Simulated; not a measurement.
# Eu2N2, PBE +U: a self-consistent calculation at fixed positions

Program: an electronic-structure code (development build), plane waves with its own PAW datasets. The cell is a known structure type with other elements put in, at an estimated volume. It was generated, and needn't be a real material.

## Input

Lengths are in Å, energies in eV and positions fractional. Keys for the starting density, mixing and convergence are left out.

```yaml
crystal:
  lattice:
    - [4.80549518, 2.40274759, 2.40274759]
    - [2.40274759, 4.80549518, 2.40274759]
    - [2.40274759, 2.40274759, 4.80549518]
  atoms:
    - { symbol: Eu, position: [0.0, 0.0, 0.0], spin: 7.0 }
    - { symbol: Eu, position: [0.5, 0.5, 0.5], spin: 7.0 }
    - { symbol: "N", position: [0.25, 0.25, 0.25] }
    - { symbol: "N", position: [0.75, 0.75, 0.75] }
kpoints:
  mp_grid: { grid: [6, 6, 6], shift: [0.0, 0.0, 0.0] }
magnetization:
  spin_polarized: true
scf:
  occupations: { method: fermi_dirac }
hamiltonian:
  pseudopotentials: { kind: paw }
  xc: pbe
  hubbard:
    sites: [{ species: Eu, l: f, u_eff: 2.86 }]
    projectors: all-electron-ortho-atomic
basis:
  ecutwfc: 420
```

## Result

- Free energy: -18302.7630 eV per cell, -4575.6908 eV per atom (its zero depends on the PAW datasets)
- Energy extrapolated to zero smearing: -18302.7313 eV per cell
- Valence electrons: 44
- k-points at the start of the run: 112 (the crystal's symmetry wasn't imposed)
- Spin: collinear
- Total spin moment of the cell: about 12.0 μB

Electrons near each atom are the smooth valence density's integral over a sphere (radii in Å: Eu 1.40, N 1.02). The spheres may overlap, only waves up to 11 Å⁻¹ are summed, and the values aren't ionic charges. The spin moments are the program's own, from other spheres that don't overlap.

| Atom | Electrons | Spin moment, μB |
|---|---|---|
| Eu 1 | 15.03 | 6.00 |
| Eu 2 | 15.03 | 6.00 |
| N 3 | 4.90 | -0.28 |
| N 4 | 4.90 | -0.28 |

Long-wave Fourier components of the smooth valence density, as its integral over the cell times exp(-iG·r), in electrons:

| h k l | d, Å | Re | Im |
|---|---|---|---|
| 2 2 2 | 2.775 | 11.3 | 0.00 |
| 0 1 1 | 2.775 | 11.3 | 0.00 |
| 1 0 1 | 2.775 | 11.3 | 0.00 |
| 1 1 0 | 2.775 | 11.3 | 0.00 |
| 1 1 2 | 2.403 | 20.8 | 0.00 |
| 1 2 1 | 2.403 | 20.8 | 0.00 |
| 2 1 1 | 2.403 | 20.8 | 0.00 |
| 2 3 3 | 1.699 | 11.4 | 0.00 |
| 3 3 2 | 1.699 | 11.4 | 0.00 |
| 1 0 -1 | 1.699 | 11.4 | 0.00 |
| 1 -1 0 | 1.699 | 11.4 | 0.00 |
| 3 2 3 | 1.699 | 11.4 | 0.00 |
| 0 1 -1 | 1.699 | 11.4 | 0.00 |
| 0 2 1 | 1.625 | -0.02 | 0.00 |

This state isn't known to be the ground state.
